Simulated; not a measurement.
# Ru4Si4Nb4, PBE: a self-consistent calculation at fixed positions

Program: an electronic-structure code (development build), plane waves with its own PAW datasets. The cell is a known structure type with other elements put in, at an estimated volume. It was generated, and needn't be a real material.

## Input

Lengths are in Å, energies in eV and positions fractional. Keys for the starting density, mixing and convergence are left out.

```yaml
crystal:
  lattice:
    - [6.449989, 0.0, 0.0]
    - [0.0, 3.786435, 0.0]
    - [0.0, 0.0, 7.367514]
  atoms:
    - { symbol: Ru, position: [0.1456, 0.25, 0.5617] }
    - { symbol: Ru, position: [0.3544, 0.75, 0.0617] }
    - { symbol: Ru, position: [0.6456, 0.25, 0.9383] }
    - { symbol: Ru, position: [0.8544, 0.75, 0.4383] }
    - { symbol: Si, position: [0.7693, 0.25, 0.6284] }
    - { symbol: Si, position: [0.7307, 0.75, 0.1284] }
    - { symbol: Si, position: [0.2693, 0.25, 0.8716] }
    - { symbol: Si, position: [0.2307, 0.75, 0.3716] }
    - { symbol: Nb, position: [0.0257, 0.25, 0.1735] }
    - { symbol: Nb, position: [0.4743, 0.75, 0.6735] }
    - { symbol: Nb, position: [0.5257, 0.25, 0.3265] }
    - { symbol: Nb, position: [0.9743, 0.75, 0.8265] }
kpoints:
  mp_grid: { grid: [3, 5, 3], shift: [0.5, 0.0, 0.5] }
magnetization:
  spin_polarized: false
scf:
  occupations: { method: fermi_dirac }
  lower_state_search: "off"
hamiltonian:
  pseudopotentials: { kind: paw }
  xc: pbe
basis:
  ecutwfc: 420
```

## Result

- Free energy: -44275.2821 eV per cell, -3689.6068 eV per atom (its zero depends on the PAW datasets)
- Energy extrapolated to zero smearing: -44275.1052 eV per cell
- Valence electrons: 132
- k-points at the start of the run: 12
- Spin: not polarised

Electrons near each atom are the smooth valence density's integral over a sphere (radii in Å: Ru 1.40, Si 1.40, Nb 1.40). The spheres may overlap, only waves up to 11 Å⁻¹ are summed, and the values aren't ionic charges.

| Atom | Electrons |
|---|---|
| Ru 1 | 15.48 |
| Ru 2 | 15.48 |
| Ru 3 | 15.48 |
| Ru 4 | 15.48 |
| Si 5 | 4.08 |
| Si 6 | 4.08 |
| Si 7 | 4.08 |
| Si 8 | 4.08 |
| Nb 9 | 11.30 |
| Nb 10 | 11.30 |
| Nb 11 | 11.30 |
| Nb 12 | 11.30 |

Long-wave Fourier components of the smooth valence density, as the integral over the cell of the density times exp(-iG·r), in electrons:

| h k l | d, Å | Re | Im |
|---|---|---|---|
| 1 0 1 | 4.853 | -12.3 | 0.00 |
| 1 0 -1 | 4.853 | -12.3 | 0.00 |
| 0 0 2 | 3.684 | 13.3 | 0.00 |
| 0 1 1 | 3.368 | -6.62 | 0.00 |
| 0 1 -1 | 3.368 | 6.62 | 0.00 |
| 2 0 0 | 3.225 | 11.8 | 0.00 |
| 1 0 2 | 3.199 | -21.4 | 0.00 |
| 1 0 -2 | 3.199 | 21.4 | 0.00 |
| 1 1 1 | 2.985 | 23.3 | 0.00 |
| 1 1 -1 | 2.985 | 23.3 | 0.00 |
| 1 -1 1 | 2.985 | -23.3 | 0.00 |
| 1 -1 -1 | 2.985 | -23.3 | 0.00 |
| 2 0 1 | 2.954 | 5.74 | 0.00 |
| 2 0 -1 | 2.954 | -5.74 | 0.00 |

This state isn't known to be the ground state.
